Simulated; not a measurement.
# CuO2Ca2Br2, PBE with spin-orbit coupling: a self-consistent calculation at fixed positions

Program: an electronic-structure code (development build), plane waves with its own PAW datasets. The cell is strained, with displaced atoms. It was generated, and needn't be a real material.

## Input

Lengths are in Å, energies in eV and positions fractional. Keys for the starting density, mixing and convergence are left out.

```yaml
crystal:
  lattice:
    - [-0.085891, 3.930836, 0.004528]
    - [3.867237, -0.085891, 0.026725]
    - [1.831141, 1.912387, -8.663545]
  atoms:
    - { symbol: Cu, position: [0.027969, 0.007559, 0.992643], spin: 1, spin_axis: [0.20213, 0.2111, -0.95634] }
    - { symbol: O, position: [0.495393, 0.99937, 0.983202] }
    - { symbol: O, position: [0.951675, 0.490889, 0.988149] }
    - { symbol: Ca, position: [0.378685, 0.367779, 0.189295] }
    - { symbol: Ca, position: [0.607593, 0.589238, 0.838927] }
    - { symbol: Br, position: [0.166628, 0.148828, 0.645943] }
    - { symbol: Br, position: [0.794202, 0.832134, 0.335903] }
kpoints:
  mp_grid: { grid: [5, 5, 2], shift: [0.0, 0.5, 0.0] }
magnetization:
  noncollinear: true
  spin_orbit: true
scf:
  occupations: { method: fermi_dirac, width: 0.0845 }
hamiltonian:
  pseudopotentials: { kind: paw_fr }
  xc: pbe
basis:
  ecutwfc: 420
```

## Result

- Free energy: -16968.8593 eV per cell, -2424.1228 eV per atom (its zero depends on the PAW datasets)
- Energy extrapolated to zero smearing: -16968.8419 eV per cell
- Valence electrons: 65
- k-points at the start of the run: 50
- Spin: spinor wavefunctions, with every site's spin moment under 0.01 μB

Electrons near each atom are the smooth valence density's integral over a sphere (radii in Å: Cu 1.40, O 0.95, Ca 1.40, Br 1.40). The spheres may overlap, only waves up to 11 Å⁻¹ are summed, and the values aren't ionic charges.

| Atom | Electrons |
|---|---|
| Cu 1 | 19.21 |
| O 2 | 5.71 |
| O 3 | 5.70 |
| Ca 4 | 8.40 |
| Ca 5 | 8.71 |
| Br 6 | 6.09 |
| Br 7 | 6.12 |

Long-wave Fourier components of the smooth valence density, as its integral over the cell times exp(-iG·r), in electrons:

| h k l | d, Å | Re | Im |
|---|---|---|---|
| 0 0 1 | 8.678 | 30.9 | 0.86 |
| 0 0 2 | 4.339 | 15.1 | 4.46 |
| 1 0 0 | 3.833 | 8.54 | -1.39 |
| 1 0 1 | 3.829 | 7.42 | 0.53 |
| 0 1 0 | 3.783 | 10.1 | -2.12 |
| 0 1 1 | 3.761 | 6.75 | -0.34 |
| 1 0 -1 | 3.254 | 10.8 | -1.83 |
| 1 0 2 | 3.246 | 6.97 | -1.81 |
| 0 1 -1 | 3.234 | 10.8 | -1.15 |
| 0 1 2 | 3.193 | 7.72 | -0.43 |
| 0 0 3 | 2.893 | 17.2 | 8.07 |
| 1 -1 0 | 2.817 | 21.0 | -3.66 |
| 1 1 1 | 2.696 | 19.7 | -2.87 |
| 1 -1 1 | 2.686 | 8.57 | -4.10 |

This state isn't known to be the ground state.
